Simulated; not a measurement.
# Pt4U2, PBE: a self-consistent calculation at fixed positions

Program: an electronic-structure code (development build), plane waves with its own PAW datasets. The cell matches entry 2310212 of the Crystallography Open Database, at 1.022 times its volume per atom.

## Input

Lengths are in Å, energies in eV and positions fractional. Keys for the starting density, mixing and convergence are left out.

```yaml
crystal:
  lattice:
    - [-5.6410707, 0.0, 0.0]
    - [0.0, -4.87549682, 2.07510815]
    - [0.0, 4.87549682, 2.07510815]
  atoms:
    - { symbol: Pt, position: [0.75, 0.62, 0.38] }
    - { symbol: Pt, position: [0.25, 0.38, 0.62] }
    - { symbol: Pt, position: [0.0, 0.0, 0.0] }
    - { symbol: Pt, position: [0.5, 0.0, 0.0] }
    - { symbol: U, position: [0.75, 0.33, 0.67], spin: 2.0 }
    - { symbol: U, position: [0.25, 0.67, 0.33], spin: -2.0 }
kpoints:
  mp_grid: { grid: [3, 5, 5], shift: [0.0, 0.5, 0.5] }
magnetization:
  spin_polarized: true
scf:
  occupations: { method: fermi_dirac }
hamiltonian:
  pseudopotentials: { kind: paw }
  xc: pbe
basis:
  ecutwfc: 420
```

## Result

- Free energy: -78277.3888 eV per cell, -13046.2315 eV per atom (its zero depends on the PAW datasets)
- Energy extrapolated to zero smearing: -78277.1830 eV per cell
- Valence electrons: 100
- k-points at the start of the run: 18
- Spin: collinear
- Total spin moment of the cell: about 0.0 μB

Electrons near each atom are the smooth valence density's integral over a sphere (radii in Å: Pt 1.40, U 1.40). The spheres may overlap, only waves up to 11 Å⁻¹ are summed, and the values aren't ionic charges. The spin moments are the program's own, from other spheres that don't overlap.

| Atom | Electrons | Spin moment, μB |
|---|---|---|
| Pt 1 | 17.26 | -0.02 |
| Pt 2 | 17.26 | 0.02 |
| Pt 3 | 17.11 | 0.00 |
| Pt 4 | 17.11 | 0.00 |
| U 5 | 10.98 | 1.42 |
| U 6 | 10.98 | -1.42 |

Long-wave Fourier components of the smooth valence density, as the integral over the cell of the density times exp(-iG·r), in electrons:

| h k l | d, Å | Re | Im |
|---|---|---|---|
| 0 1 -1 | 4.875 | 21.0 | 0.00 |
| 0 0 1 | 3.819 | -0.25 | 0.00 |
| 0 1 0 | 3.819 | -0.25 | 0.00 |
| 1 1 -1 | 3.689 | 13.1 | 0.00 |
| 1 -1 1 | 3.689 | -13.1 | 0.00 |
| 1 0 1 | 3.162 | 5.23 | 0.00 |
| 1 0 -1 | 3.162 | -5.23 | 0.00 |
| 1 1 0 | 3.162 | -5.23 | 0.00 |
| 1 -1 0 | 3.162 | 5.23 | 0.00 |
| 2 0 0 | 2.821 | -9.71 | 0.00 |
| 0 1 -2 | 2.559 | 37.9 | 0.00 |
| 0 2 -1 | 2.559 | 37.9 | 0.00 |
| 2 1 -1 | 2.441 | 20.0 | 0.00 |
| 2 -1 1 | 2.441 | 20.0 | 0.00 |

This state isn't known to be the ground state. An open f shell has many self-consistent states, and a run often ends in a higher one.
